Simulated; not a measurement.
# Mn2Sb2Se4Br2, r2SCAN: a self-consistent calculation at fixed positions

Program: an electronic-structure code (development build), plane waves with its own PAW datasets. The cell is a known structure type with other elements put in, at an estimated volume. It was generated, and needn't be a real material.

## Input

Lengths are in Å, energies in eV and positions fractional. Keys for the starting density, mixing and convergence are left out.

```yaml
crystal:
  lattice:
    - [0.0, 3.911512, 0.0]
    - [6.434203, -1.955756, 0.0]
    - [0.169913, 0.0, -9.734382]
  atoms:
    - { symbol: Mn, position: [0.0, 0.0, 0.5] }
    - { symbol: Sb, position: [0.291, 0.582, 0.8094] }
    - { symbol: Sb, position: [0.709, 0.418, 0.1906] }
    - { symbol: Se, position: [0.924, 0.848, 0.757] }
    - { symbol: Se, position: [0.076, 0.152, 0.243] }
    - { symbol: Br, position: [0.366, 0.732, 0.4299] }
    - { symbol: Br, position: [0.634, 0.268, 0.5701] }
    - { symbol: Se, position: [0.36, 0.72, 0.04884] }
    - { symbol: Se, position: [0.64, 0.28, 0.95116] }
    - { symbol: Mn, position: [0.0, 0.0, 0.0] }
kpoints:
  mp_grid: { grid: [5, 3, 2], shift: [0.5, 0.5, 0.5] }
magnetization:
  spin_polarized: false
scf:
  occupations: { method: fermi_dirac }
  lower_state_search: "off"
hamiltonian:
  pseudopotentials: { kind: paw }
  xc: r2scan
basis:
  ecutwfc: 500
```

## Result

- Free energy: -48304.9318 eV per cell, -4830.4932 eV per atom (its zero depends on the PAW datasets)
- Energy extrapolated to zero smearing: -48304.7102 eV per cell
- Valence electrons: 138
- k-points at the start of the run: 15
- Spin: not polarised

Electrons near each atom are the smooth valence density's integral over a sphere (radii in Å: Mn 1.40, Sb 1.40, Se 1.40, Br 1.40). The spheres may overlap, only waves up to 11 Å⁻¹ are summed, and the values aren't ionic charges.

| Atom | Electrons |
|---|---|
| Mn 1 | 13.97 |
| Sb 2 | 13.04 |
| Sb 3 | 13.04 |
| Se 4 | 15.10 |
| Se 5 | 15.10 |
| Br 6 | 6.07 |
| Br 7 | 6.07 |
| Se 8 | 15.11 |
| Se 9 | 15.11 |
| Mn 10 | 14.17 |

Long-wave Fourier components of the smooth valence density, as its integral over the cell times exp(-iG·r), in electrons:

| h k l | d, Å | Re | Im |
|---|---|---|---|
| 0 0 1 | 9.734 | 29.1 | 0.00 |
| 0 1 0 | 6.433 | 14.7 | 0.00 |
| 0 1 1 | 5.411 | -32.0 | 0.00 |
| 0 1 -1 | 5.324 | 10.2 | 0.00 |
| 0 0 2 | 4.867 | 9.89 | 0.00 |
| 0 1 2 | 3.914 | 17.2 | 0.00 |
| 0 1 -2 | 3.849 | 19.1 | 0.00 |
| 1 0 0 | 3.742 | 18.9 | 0.00 |
| 1 -1 0 | 3.742 | 18.9 | 0.00 |
| 1 0 1 | 3.499 | -11.9 | 0.00 |
| 1 -1 -1 | 3.499 | -11.9 | 0.00 |
| 1 0 -1 | 3.487 | -9.85 | 0.00 |
| 1 -1 1 | 3.487 | -9.85 | 0.00 |
| 0 0 3 | 3.245 | -7.54 | 0.00 |

This state isn't known to be the ground state.
